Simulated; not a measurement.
# CeB6, PBE: a self-consistent calculation at fixed positions

Program: an electronic-structure code (development build), plane waves with its own PAW datasets. The cell matches entry 2103135 of the Crystallography Open Database, at 1.038 times its volume per atom.

## Input

Lengths are in Å, energies in eV and positions fractional. Keys for the starting density, mixing and convergence are left out.

```yaml
crystal:
  lattice:
    - [4.1912593, 0.0, 0.0]
    - [0.0, 4.1912593, 0.0]
    - [0.0, 0.0, 4.1912593]
  atoms:
    - { symbol: Ce, position: [0.5, 0.5, 0.5] }
    - { symbol: B, position: [0.0, 0.0, 0.2963] }
    - { symbol: B, position: [0.0, 0.0, 0.7037] }
    - { symbol: B, position: [0.2963, 0.0, 0.0] }
    - { symbol: B, position: [0.7037, 0.0, 0.0] }
    - { symbol: B, position: [0.0, 0.2963, 0.0] }
    - { symbol: B, position: [0.0, 0.7037, 0.0] }
kpoints:
  mp_grid: { grid: [4, 4, 4], shift: [0.0, 0.0, 0.0] }
magnetization:
  spin_polarized: true
scf:
  occupations: { method: fermi_dirac }
hamiltonian:
  pseudopotentials: { kind: paw }
  xc: pbe
basis:
  ecutwfc: 420
```

## Result

- Free energy: -7514.6215 eV per cell, -1073.5174 eV per atom (its zero depends on the PAW datasets)
- Energy extrapolated to zero smearing: -7514.5212 eV per cell
- Valence electrons: 30
- k-points at the start of the run: 10
- Spin: collinear
- Total spin moment of the cell: about 0.9 μB

Electrons near each atom are the smooth valence density's integral over a sphere (radii in Å: Ce 1.40, B 1.15). The spheres may overlap, only waves up to 11 Å⁻¹ are summed, and the values aren't ionic charges. The spin moments are the program's own, from other spheres that don't overlap.

| Atom | Electrons | Spin moment, μB |
|---|---|---|
| Ce 1 | 9.26 | 0.78 |
| B 2 | 3.53 | 0.00 |
| B 3 | 3.53 | 0.00 |
| B 4 | 3.53 | 0.00 |
| B 5 | 3.53 | 0.00 |
| B 6 | 3.53 | 0.00 |
| B 7 | 3.53 | 0.00 |

Long-wave Fourier components of the smooth valence density, as its integral over the cell times exp(-iG·r), in electrons:

| h k l | d, Å | Re | Im |
|---|---|---|---|
| 0 1 1 | 2.964 | 5.64 | 0.00 |
| 0 1 -1 | 2.964 | 5.64 | 0.00 |
| 1 0 1 | 2.964 | 5.64 | 0.00 |
| 1 0 -1 | 2.964 | 5.64 | 0.00 |
| 1 1 0 | 2.964 | 5.64 | 0.00 |
| 1 -1 0 | 2.964 | 5.64 | 0.00 |
| 1 1 1 | 2.420 | -4.64 | 0.00 |
| 1 1 -1 | 2.420 | -4.64 | 0.00 |
| 1 -1 1 | 2.420 | -4.64 | 0.00 |
| 1 -1 -1 | 2.420 | -4.64 | 0.00 |
| 0 0 2 | 2.096 | 3.40 | 0.00 |
| 0 2 0 | 2.096 | 3.40 | 0.00 |
| 2 0 0 | 2.096 | 3.40 | 0.00 |
| 0 1 2 | 1.874 | -1.21 | 0.00 |

This state isn't known to be the ground state. An open f shell has many self-consistent states, and a run often ends in a higher one.
